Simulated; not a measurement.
# K2Cl2O6, r2SCAN: a self-consistent calculation at fixed positions

Program: an electronic-structure code (development build), plane waves with its own PAW datasets. The cell matches entry 2106873 of the Crystallography Open Database, at 0.987 times its volume per atom.

## Input

Lengths are in Å, energies in eV and positions fractional. Keys for the starting density, mixing and convergence are left out.

```yaml
crystal:
  lattice:
    - [4.609778, 0.0, 0.0]
    - [0.0, 5.543681, 0.0]
    - [2.185941, 0.0, 6.584256]
  atoms:
    - { symbol: K, position: [0.6469, 0.25, 0.7086] }
    - { symbol: K, position: [0.3531, 0.75, 0.2914] }
    - { symbol: Cl, position: [0.9465, 0.25, 0.1745] }
    - { symbol: Cl, position: [0.0535, 0.75, 0.8255] }
    - { symbol: O, position: [0.2844, 0.25, 0.1165] }
    - { symbol: O, position: [0.7156, 0.75, 0.8835] }
    - { symbol: O, position: [0.8399, 0.4639, 0.3057] }
    - { symbol: O, position: [0.1601, 0.9639, 0.6943] }
    - { symbol: O, position: [0.1601, 0.5361, 0.6943] }
    - { symbol: O, position: [0.8399, 0.0361, 0.3057] }
kpoints:
  mp_grid: { grid: [4, 3, 3], shift: [0.5, 0.5, 0.0] }
magnetization:
  spin_polarized: false
scf:
  occupations: { method: fermi_dirac, width: 0.08 }
  lower_state_search: "off"
hamiltonian:
  pseudopotentials: { kind: paw }
  xc: r2scan
basis:
  ecutwfc: 500
```

## Result

- Free energy: -8655.9474 eV per cell, -865.5947 eV per atom (its zero depends on the PAW datasets)
- Energy extrapolated to zero smearing: -8655.9474 eV per cell
- Valence electrons: 68
- k-points at the start of the run: 12
- Spin: not polarised

Electrons near each atom are the smooth valence density's integral over a sphere (radii in Å: K 1.40, Cl 1.28, O 0.95). The spheres may overlap, only waves up to 11 Å⁻¹ are summed, and the values aren't ionic charges.

| Atom | Electrons |
|---|---|
| K 1 | 7.83 |
| K 2 | 7.83 |
| Cl 3 | 9.14 |
| Cl 4 | 9.14 |
| O 5 | 5.92 |
| O 6 | 5.92 |
| O 7 | 5.93 |
| O 8 | 5.93 |
| O 9 | 5.93 |
| O 10 | 5.93 |

Long-wave Fourier components of the smooth valence density, as its integral over the cell times exp(-iG·r), in electrons:

| h k l | d, Å | Re | Im |
|---|---|---|---|
| 0 0 1 | 6.584 | 2.00 | 0.00 |
| 1 0 0 | 4.375 | 9.79 | 0.00 |
| 1 0 1 | 4.326 | 2.96 | 0.00 |
| 0 1 1 | 4.241 | -6.88 | 0.00 |
| 0 1 -1 | 4.241 | 6.88 | 0.00 |
| 1 1 0 | 3.434 | 5.75 | 0.00 |
| 1 -1 0 | 3.434 | -5.75 | 0.00 |
| 1 1 1 | 3.410 | -22.8 | 0.00 |
| 1 -1 1 | 3.410 | 22.8 | 0.00 |
| 0 0 2 | 3.292 | -26.8 | 0.00 |
| 1 0 -1 | 3.208 | -2.74 | 0.00 |
| 1 0 2 | 3.150 | -18.5 | 0.00 |
| 0 1 2 | 2.831 | -15.5 | 0.00 |
| 0 1 -2 | 2.831 | 15.5 | 0.00 |

This state isn't known to be the ground state.
